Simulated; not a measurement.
# O6HfCs2, a composed functional: a self-consistent calculation at fixed positions

Program: an electronic-structure code (development build), plane waves with its own PAW datasets. The cell is a known structure type with other elements put in, at an estimated volume, with no exact symmetry. It was generated, and needn't be a real material.

## Input

Lengths are in Å, energies in eV and positions fractional. Keys for the starting density, mixing and convergence are left out.

```yaml
crystal:
  lattice:
    - [0.02897821, 4.38927896, 4.41329526]
    - [4.42434555, 0.00979094, 4.43248252]
    - [4.40784511, 4.39196579, 0.02629138]
  atoms:
    - { symbol: O, position: [0.785052, 0.23034, 0.224185] }
    - { symbol: O, position: [0.226849, 0.750987, 0.247332] }
    - { symbol: O, position: [0.241784, 0.761331, 0.752593] }
    - { symbol: O, position: [0.764161, 0.268952, 0.731914] }
    - { symbol: O, position: [0.250298, 0.248492, 0.747308] }
    - { symbol: O, position: [0.759027, 0.757453, 0.239973] }
    - { symbol: Hf, position: [0.979386, 0.010242, 0.009747] }
    - { symbol: Cs, position: [0.269156, 0.245898, 0.250402] }
    - { symbol: Cs, position: [0.747014, 0.753842, 0.745576] }
kpoints:
  mp_grid: { grid: [4, 4, 4], shift: [0.5, 0.0, 0.0] }
magnetization:
  spin_polarized: false
scf:
  occupations: { method: gaussian, width: 0.0743 }
  lower_state_search: "off"
hamiltonian:
  pseudopotentials: { kind: paw }
  xc: { exchange: pbe, correlation: vwn5 }
basis:
  ecutwfc: 420
```

## Result

- Free energy: -30719.3532 eV per cell, -3413.2615 eV per atom (its zero depends on the PAW datasets)
- Energy extrapolated to zero smearing: -30719.3128 eV per cell
- Valence electrons: 80
- k-points at the start of the run: 32
- Spin: not polarised

Electrons near each atom are the smooth valence density's integral over a sphere (radii in Å: O 0.95, Hf 1.40, Cs 1.40). The spheres may overlap, only waves up to 11 Å⁻¹ are summed, and the values aren't ionic charges.

| Atom | Electrons |
|---|---|
| O 1 | 5.53 |
| O 2 | 5.39 |
| O 3 | 5.34 |
| O 4 | 5.37 |
| O 5 | 5.34 |
| O 6 | 5.42 |
| Hf 7 | 24.37 |
| Cs 8 | 6.73 |
| Cs 9 | 6.73 |

Long-wave Fourier components of the smooth valence density, as its integral over the cell times exp(-iG·r), in electrons:

| h k l | d, Å | Re | Im |
|---|---|---|---|
| 1 1 1 | 5.104 | 24.8 | 0.08 |
| 0 1 0 | 5.089 | 22.8 | -1.37 |
| 0 0 1 | 5.064 | 22.2 | -1.37 |
| 1 0 0 | 5.060 | 23.8 | 2.84 |
| 1 1 0 | 4.410 | 20.9 | 1.41 |
| 0 1 1 | 4.401 | 21.1 | -3.54 |
| 1 0 1 | 4.386 | 21.1 | 0.82 |
| 1 2 1 | 3.131 | 15.3 | -1.74 |
| 2 1 1 | 3.112 | 15.3 | 0.98 |
| 1 1 2 | 3.111 | 15.4 | -2.55 |
| 0 1 -1 | 3.107 | 15.4 | 1.12 |
| 1 -1 0 | 3.102 | 15.1 | 3.16 |
| 1 0 -1 | 3.099 | 15.0 | 4.65 |
| 2 2 1 | 2.667 | 17.3 | 1.09 |

This state isn't known to be the ground state.
